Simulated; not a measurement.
# MgAu, r2SCAN: a self-consistent calculation at fixed positions

Program: an electronic-structure code (development build), plane waves with its own PAW datasets. The cell is a known structure type with other elements put in, at an estimated volume. It was generated, and needn't be a real material.

## Input

Lengths are in Å, energies in eV and positions fractional. Keys for the starting density, mixing and convergence are left out.

```yaml
crystal:
  lattice:
    - [3.323211, 0.0, 0.0]
    - [0.0, 3.323211, 0.0]
    - [0.0, 0.0, 3.323211]
  atoms:
    - { symbol: Mg, position: [0.0, 0.0, 0.0] }
    - { symbol: Au, position: [0.5, 0.5, 0.5] }
kpoints:
  mp_grid: { grid: [5, 5, 5], shift: [0.0, 0.0, 0.0] }
magnetization:
  spin_polarized: false
scf:
  occupations: { method: tetrahedron }
  lower_state_search: "off"
hamiltonian:
  pseudopotentials: { kind: paw }
  xc: r2scan
basis:
  ecutwfc: 500
```

## Result

- Free energy: -15091.1385 eV per cell, -7545.5692 eV per atom (its zero depends on the PAW datasets)
- Valence electrons: 29
- k-points at the start of the run: 10
- Spin: not polarised

Electrons near each atom are the smooth valence density's integral over a sphere (radii in Å: Mg 1.40, Au 1.40). The spheres may overlap, only waves up to 11 Å⁻¹ are summed, and the values aren't ionic charges.

| Atom | Electrons |
|---|---|
| Mg 1 | 8.95 |
| Au 2 | 17.85 |

Long-wave Fourier components of the smooth valence density, as its integral over the cell times exp(-iG·r), in electrons:

| h k l | d, Å | Re | Im |
|---|---|---|---|
| 0 0 1 | 3.323 | -5.37 | 0.00 |
| 0 1 0 | 3.323 | -5.37 | 0.00 |
| 1 0 0 | 3.323 | -5.37 | 0.00 |
| 0 1 1 | 2.350 | 15.2 | 0.00 |
| 0 1 -1 | 2.350 | 15.2 | 0.00 |
| 1 0 1 | 2.350 | 15.2 | 0.00 |
| 1 0 -1 | 2.350 | 15.2 | 0.00 |
| 1 1 0 | 2.350 | 15.2 | 0.00 |
| 1 -1 0 | 2.350 | 15.2 | 0.00 |
| 1 1 1 | 1.919 | -0.91 | 0.00 |
| 1 1 -1 | 1.919 | -0.91 | 0.00 |
| 1 -1 1 | 1.919 | -0.91 | 0.00 |
| 1 -1 -1 | 1.919 | -0.91 | 0.00 |
| 0 0 2 | 1.662 | 9.94 | 0.00 |

This state isn't known to be the ground state.
